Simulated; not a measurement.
# YBaCd2Sb2F2, r2SCAN: a self-consistent calculation at fixed positions

Program: an electronic-structure code (development build), plane waves with its own PAW datasets. The cell is a crystal's, with a point defect. It was generated, and needn't be a real material.

## Input

Lengths are in Å, energies in eV and positions fractional. Keys for the starting density, mixing and convergence are left out.

```yaml
crystal:
  lattice:
    - [4.575711, 0.039409, -0.046084]
    - [0.039409, 4.600248, -0.005351]
    - [-0.098021, -0.011382, 9.845697]
  atoms:
    - { symbol: "Y", position: [0.251882, 0.257651, 0.358327] }
    - { symbol: Ba, position: [0.72023, 0.754937, 0.622812] }
    - { symbol: Cd, position: [0.234732, 0.753851, 0.995364] }
    - { symbol: Cd, position: [0.739056, 0.228253, 0.007717] }
    - { symbol: Sb, position: [0.232437, 0.261433, 0.808108] }
    - { symbol: Sb, position: [0.725758, 0.755905, 0.196176] }
    - { symbol: F, position: [0.264116, 0.768628, 0.501822] }
    - { symbol: F, position: [0.736156, 0.232577, 0.482063] }
kpoints:
  mp_grid: { grid: [4, 4, 2], shift: [0.5, 0.0, 0.0] }
magnetization:
  spin_polarized: false
scf:
  occupations: { method: fermi_dirac }
  lower_state_search: "off"
hamiltonian:
  pseudopotentials: { kind: paw }
  xc: r2scan
basis:
  ecutwfc: 500
```

## Result

- Free energy: -40985.8867 eV per cell, -5123.2358 eV per atom (its zero depends on the PAW datasets)
- Energy extrapolated to zero smearing: -40985.8294 eV per cell
- Valence electrons: 105
- k-points at the start of the run: 16
- Spin: not polarised

Electrons near each atom are the smooth valence density's integral over a sphere (radii in Å: Y 1.40, Ba 1.40, Cd 1.40, Sb 1.40, F 0.96). The spheres may overlap, only waves up to 11 Å⁻¹ are summed, and the values aren't ionic charges.

| Atom | Electrons |
|---|---|
| Y 1 | 8.58 |
| Ba 2 | 7.37 |
| Cd 3 | 18.68 |
| Cd 4 | 18.68 |
| Sb 5 | 13.16 |
| Sb 6 | 13.14 |
| F 7 | 6.73 |
| F 8 | 6.72 |

Long-wave Fourier components of the smooth valence density, as its integral over the cell times exp(-iG·r), in electrons:

| h k l | d, Å | Re | Im |
|---|---|---|---|
| 0 0 1 | 9.844 | 21.8 | -2.79 |
| 0 0 2 | 4.922 | 26.5 | 2.36 |
| 0 1 0 | 4.600 | 3.54 | -1.35 |
| 1 0 0 | 4.574 | -2.37 | -1.65 |
| 1 0 -1 | 4.181 | -11.6 | -2.02 |
| 0 1 -1 | 4.171 | -8.77 | 1.20 |
| 0 1 1 | 4.164 | 10.9 | -0.67 |
| 1 0 1 | 4.117 | 15.9 | 2.57 |
| 1 0 -2 | 3.385 | -23.4 | -1.52 |
| 0 1 -2 | 3.364 | -17.6 | 2.43 |
| 0 1 2 | 3.357 | 25.4 | 0.18 |
| 1 0 2 | 3.318 | 22.4 | 3.23 |
| 0 0 3 | 3.281 | 8.18 | -1.39 |
| 1 1 0 | 3.272 | 10.8 | 2.14 |

This state isn't known to be the ground state.
